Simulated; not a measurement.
# LaN, PBE: a self-consistent calculation at fixed positions

Program: an electronic-structure code (development build), plane waves with its own PAW datasets. The cell is a known structure type with other elements put in, then strained and with its atoms displaced. It was generated, and needn't be a real material.

## Input

Lengths are in Å, energies in eV and positions fractional. Keys for the starting density, mixing and convergence are left out.

```yaml
crystal:
  lattice:
    - [0.011649, 2.574234, 2.622241]
    - [2.616213, 0.02767, 2.60622]
    - [2.651094, 2.593094, -0.00721]
  atoms:
    - { symbol: La, position: [0.986206, 0.955493, 0.064186] }
    - { symbol: "N", position: [0.455219, 0.442671, 0.556942] }
kpoints:
  mp_grid: { grid: [6, 6, 6], shift: [0.0, 0.0, 0.5] }
magnetization:
  spin_polarized: false
scf:
  occupations: { method: fermi_dirac }
  lower_state_search: "off"
hamiltonian:
  pseudopotentials: { kind: paw }
  xc: pbe
basis:
  ecutwfc: 420
```

## Result

- Free energy: -6636.6045 eV per cell, -3318.3022 eV per atom (its zero depends on the PAW datasets)
- Energy extrapolated to zero smearing: -6636.6016 eV per cell
- Valence electrons: 16
- k-points at the start of the run: 108
- Spin: not polarised

Electrons near each atom are the smooth valence density's integral over a sphere (radii in Å: La 1.40, N 1.02). The spheres may overlap, only waves up to 11 Å⁻¹ are summed, and the values aren't ionic charges.

| Atom | Electrons |
|---|---|
| La 1 | 8.34 |
| N 2 | 4.78 |

Long-wave Fourier components of the smooth valence density, as its integral over the cell times exp(-iG·r), in electrons:

| h k l | d, Å | Re | Im |
|---|---|---|---|
| 0 0 1 | 3.031 | 0.46 | -0.38 |
| 1 1 1 | 3.020 | 0.69 | -1.17 |
| 1 0 0 | 3.002 | 0.66 | -0.64 |
| 0 1 0 | 2.978 | 0.58 | -0.13 |
| 0 1 1 | 2.627 | 6.28 | -0.37 |
| 1 1 0 | 2.618 | 5.41 | 3.01 |
| 1 0 1 | 2.570 | 5.90 | -1.15 |
| 1 0 -1 | 1.863 | 2.29 | 1.51 |
| 1 1 2 | 1.854 | 2.61 | -0.55 |
| 1 2 1 | 1.846 | 2.30 | 1.25 |
| 2 1 1 | 1.837 | 2.36 | 0.94 |
| 0 1 -1 | 1.831 | 1.97 | 1.67 |
| 1 -1 0 | 1.821 | 2.51 | -0.30 |
| 0 1 2 | 1.592 | -0.80 | 0.22 |

This state isn't known to be the ground state.
